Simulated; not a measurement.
# Nb2O4Na2, LDA with spin-orbit coupling: a self-consistent calculation at fixed positions

Program: an electronic-structure code (development build), plane waves with its own PAW datasets. The cell is strained, with displaced atoms. It was generated, and needn't be a real material.

## Input

Lengths are in Å, energies in eV and positions fractional. Keys for the starting density, mixing and convergence are left out.

```yaml
crystal:
  lattice:
    - [2.922643, -0.017924, 0.005898]
    - [-1.476844, 2.537905, 0.019998]
    - [0.023247, 0.104437, 11.511661]
  atoms:
    - { symbol: Nb, position: [0.646305, 0.314676, 0.253951], spin: 1, spin_axis: [0.00202, 0.00907, 0.99996] }
    - { symbol: Nb, position: [0.313118, 0.640477, 0.751408], spin: 1, spin_axis: [0.00202, 0.00907, 0.99996] }
    - { symbol: O, position: [0.300673, 0.677612, 0.134724] }
    - { symbol: O, position: [0.692133, 0.332402, 0.640327] }
    - { symbol: O, position: [0.349985, 0.648567, 0.351946] }
    - { symbol: O, position: [0.666093, 0.346981, 0.857864] }
    - { symbol: Na, position: [0.977415, 0.02458, 0.001681] }
    - { symbol: Na, position: [0.025103, 0.031965, 0.499221] }
kpoints:
  mp_grid: { grid: [7, 7, 2], shift: [0.0, 0.0, 0.5] }
magnetization:
  noncollinear: true
  spin_orbit: true
scf:
  occupations: { method: fermi_dirac }
hamiltonian:
  pseudopotentials: { kind: paw_fr }
  xc: lda
basis:
  ecutwfc: 420
```

## Result

- Free energy: -14049.7510 eV per cell, -1756.2189 eV per atom (its zero depends on the PAW datasets)
- Energy extrapolated to zero smearing: -14049.7508 eV per cell
- Valence electrons: 68
- k-points at the start of the run: 98
- Spin: spinor wavefunctions, with every site's spin moment under 0.01 μB

Electrons near each atom are the smooth valence density's integral over a sphere (radii in Å: Nb 1.40, O 0.95, Na 1.40). The spheres may overlap, only waves up to 11 Å⁻¹ are summed, and the values aren't ionic charges.

| Atom | Electrons |
|---|---|
| Nb 1 | 12.07 |
| Nb 2 | 12.03 |
| O 3 | 5.71 |
| O 4 | 5.75 |
| O 5 | 5.84 |
| O 6 | 5.78 |
| Na 7 | 8.64 |
| Na 8 | 8.58 |

Long-wave Fourier components of the smooth valence density, as the integral over the cell of the density times exp(-iG·r), in electrons:

| h k l | d, Å | Re | Im |
|---|---|---|---|
| 0 0 1 | 11.510 | 0.16 | -0.12 |
| 0 0 2 | 5.755 | -9.64 | 0.35 |
| 0 0 3 | 3.837 | 0.92 | -0.29 |
| 0 0 4 | 2.877 | 10.2 | -2.57 |
| 1 -1 0 | 2.544 | -1.27 | 2.04 |
| 0 1 0 | 2.529 | -1.64 | -2.92 |
| 1 0 0 | 2.517 | 0.02 | -0.61 |
| 1 -1 -1 | 2.487 | -1.45 | 1.08 |
| 1 -1 1 | 2.481 | -0.17 | 0.82 |
| 0 1 1 | 2.479 | 1.26 | -0.43 |
| 1 0 1 | 2.465 | -1.19 | 2.14 |
| 0 1 -1 | 2.460 | -0.95 | 2.46 |
| 1 0 -1 | 2.452 | 1.79 | -0.30 |
| 1 -1 -2 | 2.332 | 17.6 | -0.24 |

This state isn't known to be the ground state.
